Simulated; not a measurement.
# Cl12Ru4, PBE +U: a self-consistent calculation at fixed positions

Program: an electronic-structure code (development build), plane waves with its own PAW datasets. The cell is a slab in vacuum. It was generated, and needn't be a real material.

## Input

Lengths are in Å, energies in eV and positions fractional. Keys for the starting density, mixing and convergence are left out.

```yaml
crystal:
  lattice:
    - [6.404818, 0.0, 0.0]
    - [-0.040314, 10.932234, 0.0]
    - [0.0, 0.0, 17.317755]
  atoms:
    - { symbol: Cl, position: [0.579525, 0.582706, 0.295453] }
    - { symbol: Cl, position: [0.58939, 0.884296, 0.294781] }
    - { symbol: Cl, position: [0.409509, 0.087625, 0.131894] }
    - { symbol: Cl, position: [0.402226, 0.399593, 0.135751] }
    - { symbol: Ru, position: [0.217885, 0.233825, 0.210485] }
    - { symbol: Ru, position: [0.25404, 0.251028, 0.040832] }
    - { symbol: Ru, position: [0.736705, 0.739861, 0.210406] }
    - { symbol: Ru, position: [0.734417, 0.748225, 0.044029] }
    - { symbol: Cl, position: [0.100166, 0.395298, 0.290379] }
    - { symbol: Cl, position: [0.070532, 0.08737, 0.295666] }
    - { symbol: Cl, position: [0.901514, 0.906094, 0.126644] }
    - { symbol: Cl, position: [0.905714, 0.58925, 0.128468] }
    - { symbol: Cl, position: [0.561872, 0.233621, 0.292714] }
    - { symbol: Cl, position: [0.421029, 0.744221, 0.132907] }
    - { symbol: Cl, position: [0.928826, 0.238017, 0.127827] }
    - { symbol: Cl, position: [0.048515, 0.728153, 0.291424] }
kpoints:
  mp_grid: { grid: [3, 2, 1], shift: [0.0, 0.0, 0.0] }
magnetization:
  spin_polarized: false
scf:
  occupations: { method: fermi_dirac }
  lower_state_search: "off"
hamiltonian:
  pseudopotentials: { kind: paw }
  xc: pbe
  hubbard:
    projectors: all-electron-ortho-atomic
    sites: [{ species: Ru, l: d, u_eff: 1.13 }]
basis:
  ecutwfc: 420
```

## Result

- Free energy: -36462.3708 eV per cell, -2278.8982 eV per atom (its zero depends on the PAW datasets)
- Energy extrapolated to zero smearing: -36461.9433 eV per cell
- Valence electrons: 148
- k-points at the start of the run: 4
- Spin: not polarised

Electrons near each atom are the smooth valence density's integral over a sphere (radii in Å: Cl 1.28, Ru 1.40). The spheres may overlap, only waves up to 11 Å⁻¹ are summed, and the values aren't ionic charges.

| Atom | Electrons |
|---|---|
| Cl 1 | 6.04 |
| Cl 2 | 6.09 |
| Cl 3 | 6.12 |
| Cl 4 | 6.11 |
| Ru 5 | 14.90 |
| Ru 6 | 14.61 |
| Ru 7 | 14.87 |
| Ru 8 | 14.64 |
| Cl 9 | 6.08 |
| Cl 10 | 6.07 |
| Cl 11 | 6.11 |
| Cl 12 | 6.13 |
| Cl 13 | 6.02 |
| Cl 14 | 6.13 |
| Cl 15 | 6.15 |
| Cl 16 | 6.06 |

Eigenvalues of the Hubbard occupation matrices (for one spin):

- Ru 5 4d: 0.47 0.48 0.71 0.84 0.88
- Ru 6 4d: 0.32 0.38 0.87 0.99 0.99
- Ru 7 4d: 0.47 0.48 0.67 0.87 0.89
- Ru 8 4d: 0.34 0.39 0.83 0.99 0.99

Long-wave Fourier components of the smooth valence density, as the integral over the cell of the density times exp(-iG·r), in electrons:

| h k l | d, Å | Re | Im |
|---|---|---|---|
| 0 0 1 | 17.318 | 54.5 | -109 |
| 0 1 0 | 10.932 | 0.13 | 0.04 |
| 0 1 1 | 9.244 | 0.65 | -0.21 |
| 0 1 -1 | 9.244 | 0.07 | -0.16 |
| 0 0 2 | 8.659 | -36.6 | -47.8 |
| 0 1 2 | 6.788 | 0.56 | -0.85 |
| 0 1 -2 | 6.788 | 0.06 | 0.39 |
| 1 0 0 | 6.405 | 0.00 | 0.52 |
| 1 0 1 | 6.007 | -0.08 | -0.97 |
| 1 0 -1 | 6.007 | -1.20 | 0.69 |
| 0 0 3 | 5.773 | -1.22 | 1.97 |
| 1 -1 0 | 5.535 | 58.4 | 4.03 |
| 1 1 0 | 5.517 | -57.1 | -5.97 |
| 0 2 0 | 5.466 | -58.8 | -6.81 |

This state isn't known to be the ground state.
